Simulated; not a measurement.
# BeTe, r2SCAN: a self-consistent calculation at fixed positions

Program: an electronic-structure code (development build), plane waves with its own PAW datasets. The cell is a known structure type with other elements put in, at an estimated volume. It was generated, and needn't be a real material.

## Input

Lengths are in Å, energies in eV and positions fractional. Keys for the starting density, mixing and convergence are left out.

```yaml
crystal:
  lattice:
    - [0.0, 2.798014, 2.798014]
    - [2.798014, 0.0, 2.798014]
    - [2.798014, 2.798014, 0.0]
  atoms:
    - { symbol: Be, position: [0.0, 0.0, 0.0] }
    - { symbol: Te, position: [0.5, 0.5, 0.5] }
kpoints:
  mp_grid: { grid: [6, 6, 6], shift: [0.0, 0.0, 0.0] }
magnetization:
  spin_polarized: false
scf:
  occupations: { method: fermi_dirac }
  lower_state_search: "off"
hamiltonian:
  pseudopotentials: { kind: paw }
  xc: r2scan
basis:
  ecutwfc: 500
```

## Result

- Free energy: -7087.7874 eV per cell, -3543.8937 eV per atom (its zero depends on the PAW datasets)
- Energy extrapolated to zero smearing: -7087.7764 eV per cell
- Valence electrons: 18
- k-points at the start of the run: 16
- Spin: not polarised

Electrons near each atom are the smooth valence density's integral over a sphere (radii in Å: Be 1.31, Te 1.40). The spheres may overlap, only waves up to 11 Å⁻¹ are summed, and the values aren't ionic charges.

| Atom | Electrons |
|---|---|
| Be 1 | 1.32 |
| Te 2 | 14.14 |

Long-wave Fourier components of the smooth valence density, as its integral over the cell times exp(-iG·r), in electrons:

| h k l | d, Å | Re | Im |
|---|---|---|---|
| 0 0 1 | 3.231 | -9.49 | 0.00 |
| 0 1 0 | 3.231 | -9.49 | 0.00 |
| 1 0 0 | 3.231 | -9.49 | 0.00 |
| 1 1 1 | 3.231 | -9.49 | 0.00 |
| 0 1 1 | 2.798 | 9.09 | 0.00 |
| 1 0 1 | 2.798 | 9.09 | 0.00 |
| 1 1 0 | 2.798 | 9.09 | 0.00 |
| 0 1 -1 | 1.978 | 5.83 | 0.00 |
| 1 0 -1 | 1.978 | 5.83 | 0.00 |
| 1 1 2 | 1.978 | 5.83 | 0.00 |
| 1 2 1 | 1.978 | 5.83 | 0.00 |
| 1 -1 0 | 1.978 | 5.83 | 0.00 |
| 2 1 1 | 1.978 | 5.83 | 0.00 |
| 0 1 2 | 1.687 | -4.71 | 0.00 |

This state isn't known to be the ground state.
